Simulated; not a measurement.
# In2CdS4Ta, r2SCAN: a self-consistent calculation at fixed positions

Program: an electronic-structure code (development build), plane waves with its own PAW datasets. The cell is a crystal's, with a point defect. It was generated, and needn't be a real material.

## Input

Lengths are in Å, energies in eV and positions fractional. Keys for the starting density, mixing and convergence are left out.

```yaml
crystal:
  lattice:
    - [-0.208518, 5.8475, 0.107696]
    - [5.892037, -0.208518, 0.123569]
    - [2.71821, 2.711812, -5.841537]
  atoms:
    - { symbol: In, position: [0.769895, 0.26859, 0.480089] }
    - { symbol: Cd, position: [0.990089, 0.99579, 0.980596] }
    - { symbol: S, position: [0.393095, 0.39049, 0.727296] }
    - { symbol: S, position: [0.592266, 0.092157, 0.274747] }
    - { symbol: S, position: [0.892941, 0.8269, 0.742602] }
    - { symbol: S, position: [0.13975, 0.647456, 0.269954] }
    - { symbol: In, position: [0.514409, 0.515774, 0.002159] }
    - { symbol: Ta, position: [0.244782, 0.285193, 0.522262] }
kpoints:
  mp_grid: { grid: [4, 4, 3], shift: [0.0, 0.0, 0.0] }
magnetization:
  spin_polarized: false
scf:
  occupations: { method: methfessel_paxton, width: 0.0672 }
  lower_state_search: "off"
hamiltonian:
  pseudopotentials: { kind: paw }
  xc: r2scan
total_charge: -1
basis:
  ecutwfc: 500
```

## Result

- Free energy: -33050.8807 eV per cell, -4131.3601 eV per atom (its zero depends on the PAW datasets)
- Energy extrapolated to zero smearing: -33050.8804 eV per cell
- Valence electrons: 84
- k-points at the start of the run: 26
- Spin: not polarised

Electrons near each atom are the smooth valence density's integral over a sphere (radii in Å: In 1.40, Cd 1.40, S 1.32, Ta 1.40). The spheres may overlap, only waves up to 11 Å⁻¹ are summed, and the values aren't ionic charges.

| Atom | Electrons |
|---|---|
| In 1 | 11.58 |
| Cd 2 | 18.80 |
| S 3 | 5.66 |
| S 4 | 5.34 |
| S 5 | 5.44 |
| S 6 | 5.41 |
| In 7 | 11.56 |
| Ta 8 | 11.43 |

Long-wave Fourier components of the smooth valence density, as its integral over the cell times exp(-iG·r), in electrons:

| h k l | d, Å | Re | Im |
|---|---|---|---|
| 0 0 1 | 5.950 | 4.78 | 2.13 |
| 0 1 0 | 5.363 | 2.93 | -16.5 |
| 1 0 0 | 5.320 | 7.59 | 1.41 |
| 0 1 1 | 5.180 | 10.2 | 21.3 |
| 1 0 1 | 5.159 | 6.92 | 5.15 |
| 1 -1 0 | 4.298 | 24.5 | 1.20 |
| 1 1 1 | 3.998 | 23.1 | -1.33 |
| 1 -1 1 | 3.490 | 25.3 | 15.3 |
| 1 -1 -1 | 3.478 | 23.5 | -17.9 |
| 1 1 0 | 3.409 | 22.9 | 11.4 |
| 0 1 -1 | 3.357 | 8.75 | 16.4 |
| 1 0 -1 | 3.341 | 4.02 | -1.66 |
| 1 1 2 | 3.235 | 22.8 | -5.40 |
| 0 1 2 | 3.223 | 2.94 | -9.92 |

This state isn't known to be the ground state.
